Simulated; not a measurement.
# As8Pr4Ag4, a composed functional: a self-consistent calculation at fixed positions

Program: an electronic-structure code (development build), plane waves with its own PAW datasets. The cell matches entry 7209313 of the Crystallography Open Database, at 1.001 times its volume per atom.

## Input

Lengths are in Å, energies in eV and positions fractional. Keys for the starting density, mixing and convergence are left out.

```yaml
crystal:
  lattice:
    - [21.077082, 0.0, 0.0]
    - [0.0, 4.017378, 0.0]
    - [0.0, 0.0, 4.07889]
  atoms:
    - { symbol: As, position: [0.00161, 0.25, 0.2016] }
    - { symbol: As, position: [0.49839, 0.75, 0.7016] }
    - { symbol: As, position: [0.50161, 0.25, 0.2984] }
    - { symbol: As, position: [0.99839, 0.75, 0.7984] }
    - { symbol: Pr, position: [0.11571, 0.25, 0.7253] }
    - { symbol: Pr, position: [0.38429, 0.75, 0.2253] }
    - { symbol: Pr, position: [0.61571, 0.25, 0.7747] }
    - { symbol: Pr, position: [0.88429, 0.75, 0.2747] }
    - { symbol: Ag, position: [0.25021, 0.25, 0.2244] }
    - { symbol: Ag, position: [0.24979, 0.75, 0.7244] }
    - { symbol: Ag, position: [0.75021, 0.25, 0.2756] }
    - { symbol: Ag, position: [0.74979, 0.75, 0.7756] }
    - { symbol: As, position: [0.33884, 0.25, 0.7247] }
    - { symbol: As, position: [0.16116, 0.75, 0.2247] }
    - { symbol: As, position: [0.83884, 0.25, 0.7753] }
    - { symbol: As, position: [0.66116, 0.75, 0.2753] }
kpoints:
  mp_grid: { grid: [1, 5, 5], shift: [0.0, 0.0, 0.5] }
magnetization:
  spin_polarized: false
scf:
  occupations: { method: fermi_dirac }
  lower_state_search: "off"
hamiltonian:
  pseudopotentials: { kind: paw }
  xc: { exchange: { b88: 0.75, pbe: 0.25 }, correlation: lda }
basis:
  ecutwfc: 420
```

## Result

- Free energy: -97931.9689 eV per cell, -6120.7481 eV per atom (its zero depends on the PAW datasets)
- Energy extrapolated to zero smearing: -97931.0743 eV per cell
- Valence electrons: 248
- k-points at the start of the run: 9
- Spin: not polarised

Electrons near each atom are the smooth valence density's integral over a sphere (radii in Å: As 1.40, Pr 1.40, Ag 1.40). The spheres may overlap, only waves up to 11 Å⁻¹ are summed, and the values aren't ionic charges.

| Atom | Electrons |
|---|---|
| As 1 | 14.07 |
| As 2 | 14.07 |
| As 3 | 14.07 |
| As 4 | 14.07 |
| Pr 5 | 10.47 |
| Pr 6 | 10.47 |
| Pr 7 | 10.47 |
| Pr 8 | 10.47 |
| Ag 9 | 18.19 |
| Ag 10 | 18.19 |
| Ag 11 | 18.19 |
| Ag 12 | 18.19 |
| As 13 | 14.23 |
| As 14 | 14.23 |
| As 15 | 14.23 |
| As 16 | 14.23 |

Long-wave Fourier components of the smooth valence density, as its integral over the cell times exp(-iG·r), in electrons:

| h k l | d, Å | Re | Im |
|---|---|---|---|
| 2 0 0 | 10.539 | -35.2 | 0.00 |
| 4 0 0 | 5.269 | 48.4 | 0.00 |
| 1 0 1 | 4.005 | 14.5 | 0.00 |
| 1 0 -1 | 4.005 | 14.5 | 0.00 |
| 2 0 1 | 3.804 | -12.7 | 0.00 |
| 2 0 -1 | 3.804 | 12.7 | 0.00 |
| 2 1 0 | 3.754 | 11.5 | 0.00 |
| 2 -1 0 | 3.754 | -11.5 | 0.00 |
| 3 0 1 | 3.527 | 8.69 | 0.00 |
| 3 0 -1 | 3.527 | 8.69 | 0.00 |
| 6 0 0 | 3.513 | 22.2 | 0.00 |
| 4 0 1 | 3.225 | 36.8 | 0.00 |
| 4 0 -1 | 3.225 | -36.8 | 0.00 |
| 4 1 0 | 3.195 | -41.0 | 0.00 |

This state isn't known to be the ground state.
